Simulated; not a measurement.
# ZnF6Co, r2SCAN +U: a self-consistent calculation at fixed positions

Program: an electronic-structure code (development build), plane waves with its own PAW datasets. The cell is a known structure type with other elements put in, at an estimated volume. It was generated, and needn't be a real material.

## Input

Lengths are in Å, energies in eV and positions fractional. Keys for the starting density, mixing and convergence are left out.

```yaml
crystal:
  lattice:
    - [2.41352673, 4.18034922, 0.0]
    - [-2.41352673, 4.18034922, 0.0]
    - [0.0, -2.78689683, 4.36998558]
  atoms:
    - { symbol: Zn, position: [0.5, 0.5, 0.5] }
    - { symbol: F, position: [0.239, 0.619, 0.76] }
    - { symbol: F, position: [0.902, 0.239, 0.76] }
    - { symbol: F, position: [0.619, 0.902, 0.76] }
    - { symbol: F, position: [0.761, 0.381, 0.24] }
    - { symbol: F, position: [0.098, 0.761, 0.24] }
    - { symbol: F, position: [0.381, 0.098, 0.24] }
    - { symbol: Co, position: [0.0, 0.0, 0.0] }
kpoints:
  mp_grid: { grid: [5, 5, 4], shift: [0.0, 0.0, 0.0] }
magnetization:
  spin_polarized: true
scf:
  occupations: { method: tetrahedron }
hamiltonian:
  pseudopotentials: { kind: paw }
  xc: r2scan
  hubbard:
    projectors: all-electron-ortho-atomic
    sites: [{ species: Co, l: d, u_eff: 3.4 }]
basis:
  ecutwfc: 500
```

## Result

- Free energy: -13313.5051 eV per cell, -1664.1881 eV per atom (its zero depends on the PAW datasets)
- Valence electrons: 71
- k-points at the start of the run: 51
- Spin: collinear
- Total spin moment of the cell: about 1.0 μB

Electrons near each atom are the smooth valence density's integral over a sphere (radii in Å: Zn 1.40, F 0.96, Co 1.39). The spheres may overlap, only waves up to 11 Å⁻¹ are summed, and the values aren't ionic charges. The spin moments are the program's own, from other spheres that don't overlap.

| Atom | Electrons | Spin moment, μB |
|---|---|---|
| Zn 1 | 11.82 | -0.04 |
| F 2 | 6.73 | -0.04 |
| F 3 | 6.73 | -0.04 |
| F 4 | 6.73 | -0.04 |
| F 5 | 6.73 | -0.04 |
| F 6 | 6.73 | -0.04 |
| F 7 | 6.73 | -0.04 |
| Co 8 | 18.03 | 1.16 |

Eigenvalues of the Hubbard occupation matrices (spin up; spin down):

- Co 8 3d: 0.52 0.52 0.99 1.00 1.00; 0.15 0.32 0.32 1.00 1.00

Long-wave Fourier components of the smooth valence density, as its integral over the cell times exp(-iG·r), in electrons:

| h k l | d, Å | Re | Im |
|---|---|---|---|
| 0 0 1 | 4.370 | 6.77 | 0.00 |
| 1 1 -1 | 3.983 | 6.12 | 0.00 |
| 0 1 0 | 3.983 | 6.12 | 0.00 |
| 1 0 0 | 3.983 | 6.12 | 0.00 |
| 0 1 -1 | 3.525 | 25.1 | 0.00 |
| 1 1 0 | 3.525 | 25.1 | 0.00 |
| 1 0 -1 | 3.525 | 25.1 | 0.00 |
| 0 1 1 | 2.579 | 16.4 | 0.00 |
| 1 1 -2 | 2.579 | 16.4 | 0.00 |
| 1 0 1 | 2.579 | 16.4 | 0.00 |
| 1 2 -1 | 2.413 | 4.44 | 0.00 |
| 1 -1 0 | 2.413 | 4.44 | 0.00 |
| 2 1 -1 | 2.413 | 4.44 | 0.00 |
| 0 1 -2 | 2.221 | 2.17 | 0.00 |

This state isn't known to be the ground state.
